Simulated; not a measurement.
# AsCd, PBE with spin-orbit coupling: a self-consistent calculation at fixed positions

Program: an electronic-structure code (development build), plane waves with its own PAW datasets. The cell is a known structure type with other elements put in, then strained and with its atoms displaced. It was generated, and needn't be a real material.

## Input

Lengths are in Å, energies in eV and positions fractional. Keys for the starting density, mixing and convergence are left out.

```yaml
crystal:
  lattice:
    - [-0.053435, 2.640948, 2.842172]
    - [2.70522, -0.024132, 2.812869]
    - [2.726602, 2.633026, -0.045513]
  atoms:
    - { symbol: As, position: [0.564065, 0.457476, 0.471924] }
    - { symbol: Cd, position: [0.047414, 0.976812, 0.992805] }
kpoints:
  mp_grid: { grid: [6, 6, 6], shift: [0.0, 0.5, 0.0] }
magnetization:
  noncollinear: true
  spin_orbit: true
scf:
  occupations: { method: gaussian, width: 0.0209 }
hamiltonian:
  pseudopotentials: { kind: paw_fr }
  xc: pbe
basis:
  ecutwfc: 420
```

## Result

- Free energy: -13113.0209 eV per cell, -6556.5104 eV per atom (its zero depends on the PAW datasets)
- Energy extrapolated to zero smearing: -13113.0206 eV per cell
- Valence electrons: 35
- k-points at the start of the run: 108
- Spin: spinor wavefunctions, with every site's spin moment under 0.01 μB

Electrons near each atom are the smooth valence density's integral over a sphere (radii in Å: As 1.40, Cd 1.40). The spheres may overlap, only waves up to 11 Å⁻¹ are summed, and the values aren't ionic charges.

| Atom | Electrons |
|---|---|
| As 1 | 14.03 |
| Cd 2 | 18.83 |

Long-wave Fourier components of the smooth valence density, as its integral over the cell times exp(-iG·r), in electrons:

| h k l | d, Å | Re | Im |
|---|---|---|---|
| 1 0 0 | 3.202 | 3.76 | -0.01 |
| 0 0 1 | 3.188 | 3.68 | -1.20 |
| 0 1 0 | 3.160 | 3.70 | -0.74 |
| 1 1 1 | 3.122 | 3.42 | -1.90 |
| 1 1 0 | 2.849 | 22.4 | -3.27 |
| 0 1 1 | 2.742 | 20.8 | 6.41 |
| 1 0 1 | 2.649 | 20.8 | -5.11 |
| 1 0 -1 | 2.003 | 14.7 | -7.01 |
| 1 2 1 | 1.950 | 15.6 | 2.46 |
| 0 1 -1 | 1.946 | 15.8 | 1.52 |
| 2 1 1 | 1.934 | 14.6 | -5.92 |
| 1 -1 0 | 1.917 | 13.2 | -7.98 |
| 1 1 2 | 1.894 | 15.1 | 0.92 |
| 1 1 -1 | 1.714 | 1.56 | 0.40 |

This state isn't known to be the ground state.
